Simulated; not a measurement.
# V8Ga20, a composed functional: a self-consistent calculation at fixed positions

Program: an electronic-structure code (development build), plane waves with its own PAW datasets. The cell is strained, with displaced atoms. It was generated, and needn't be a real material.

## Input

Lengths are in Å, energies in eV and positions fractional. Keys for the starting density, mixing and convergence are left out.

```yaml
crystal:
  lattice:
    - [8.812731, -0.002097, -0.009026]
    - [-0.002097, 8.862789, 0.083219]
    - [-0.005421, 0.04998, 5.317232]
  atoms:
    - { symbol: V, position: [0.29564, 0.810622, 0.237119], spin: 2.0 }
    - { symbol: V, position: [0.296478, 0.817515, 0.768417], spin: 2.0 }
    - { symbol: V, position: [0.195403, 0.32803, 0.277855], spin: 2.0 }
    - { symbol: V, position: [0.196269, 0.307828, 0.733783], spin: 2.0 }
    - { symbol: V, position: [0.670587, 0.205538, 0.23443], spin: 2.0 }
    - { symbol: V, position: [0.670525, 0.175941, 0.785073], spin: 2.0 }
    - { symbol: V, position: [0.810896, 0.707658, 0.232236], spin: 2.0 }
    - { symbol: V, position: [0.814624, 0.695522, 0.704374], spin: 2.0 }
    - { symbol: Ga, position: [0.316238, 0.568086, 0.992359] }
    - { symbol: Ga, position: [0.312902, 0.586087, 0.497712] }
    - { symbol: Ga, position: [0.434894, 0.289476, 0.9784] }
    - { symbol: Ga, position: [0.442324, 0.294762, 0.501957] }
    - { symbol: Ga, position: [0.718806, 0.440944, 0.007237] }
    - { symbol: Ga, position: [0.699258, 0.446135, 0.524534] }
    - { symbol: Ga, position: [0.587118, 0.697624, 0.018911] }
    - { symbol: Ga, position: [0.579001, 0.703411, 0.512885] }
    - { symbol: Ga, position: [0.802698, 0.944306, 0.997533] }
    - { symbol: Ga, position: [0.819298, 0.948513, 0.511186] }
    - { symbol: Ga, position: [0.949308, 0.200505, 0.033075] }
    - { symbol: Ga, position: [0.929877, 0.218021, 0.47109] }
    - { symbol: Ga, position: [0.231462, 0.040177, 0.01751] }
    - { symbol: Ga, position: [0.21156, 0.056433, 0.530937] }
    - { symbol: Ga, position: [0.032801, 0.778341, 0.021678] }
    - { symbol: Ga, position: [0.064376, 0.792841, 0.505486] }
    - { symbol: Ga, position: [0.499807, 0.0176, 0.995622] }
    - { symbol: Ga, position: [0.505047, 0.011089, 0.435611] }
    - { symbol: Ga, position: [0.996546, 0.514783, 0.019298] }
    - { symbol: Ga, position: [0.002474, 0.521674, 0.496824] }
kpoints:
  mp_grid: { grid: [2, 2, 4], shift: [0.5, 0.0, 0.5] }
magnetization:
  spin_polarized: true
scf:
  occupations: { method: fermi_dirac }
hamiltonian:
  pseudopotentials: { kind: paw }
  xc: { exchange: r2scan, correlation: pbesol }
basis:
  ecutwfc: 500
```

## Result

- Free energy: -99274.9231 eV per cell, -3545.5330 eV per atom (its zero depends on the PAW datasets)
- Energy extrapolated to zero smearing: -99274.8016 eV per cell
- Valence electrons: 364
- k-points at the start of the run: 8
- Spin: collinear

Electrons near each atom are the smooth valence density's integral over a sphere (radii in Å: V 1.40, Ga 1.40). The spheres may overlap, only waves up to 11 Å⁻¹ are summed, and the values aren't ionic charges. The spin moments are the program's own, from other spheres that don't overlap.

| Atom | Electrons | Spin moment, μB |
|---|---|---|
| V 1 | 12.49 | -1.38 |
| V 2 | 12.46 | 1.54 |
| V 3 | 12.28 | -1.60 |
| V 4 | 12.28 | 1.61 |
| V 5 | 12.58 | -1.29 |
| V 6 | 12.44 | 1.36 |
| V 7 | 12.69 | -1.07 |
| V 8 | 12.64 | 1.15 |
| Ga 9 | 12.34 | -0.01 |
| Ga 10 | 12.39 | -0.01 |
| Ga 11 | 12.46 | -0.01 |
| Ga 12 | 12.46 | 0.00 |
| Ga 13 | 12.40 | 0.00 |
| Ga 14 | 12.31 | -0.01 |
| Ga 15 | 12.42 | 0.00 |
| Ga 16 | 12.45 | -0.01 |
| Ga 17 | 12.42 | 0.00 |
| Ga 18 | 12.33 | 0.01 |
| Ga 19 | 12.24 | 0.00 |
| Ga 20 | 12.26 | 0.00 |
| Ga 21 | 12.41 | 0.01 |
| Ga 22 | 12.32 | 0.01 |
| Ga 23 | 12.56 | 0.00 |
| Ga 24 | 12.54 | -0.01 |
| Ga 25 | 12.58 | 0.00 |
| Ga 26 | 12.33 | 0.01 |
| Ga 27 | 12.36 | 0.01 |
| Ga 28 | 12.32 | 0.00 |

Long-wave Fourier components of the smooth valence density, as its integral over the cell times exp(-iG·r), in electrons:

| h k l | d, Å | Re | Im |
|---|---|---|---|
| 0 1 0 | 8.862 | 0.65 | 5.10 |
| 1 0 0 | 8.813 | -1.49 | 2.56 |
| 1 -1 0 | 6.250 | -9.25 | -15.0 |
| 1 1 0 | 6.247 | -12.3 | 9.26 |
| 0 0 1 | 5.316 | 1.56 | -7.07 |
| 0 1 1 | 4.597 | 4.77 | -2.05 |
| 1 0 -1 | 4.556 | -6.99 | 7.07 |
| 1 0 1 | 4.548 | -2.25 | 0.20 |
| 0 1 -1 | 4.522 | 5.19 | -0.03 |
| 0 2 0 | 4.431 | -29.4 | -9.23 |
| 2 0 0 | 4.406 | -26.4 | 6.46 |
| 1 -1 -1 | 4.079 | -12.6 | -10.7 |
| 1 1 1 | 4.073 | -1.44 | 3.25 |
| 1 1 -1 | 4.026 | 2.45 | 0.02 |

This state isn't known to be the ground state.
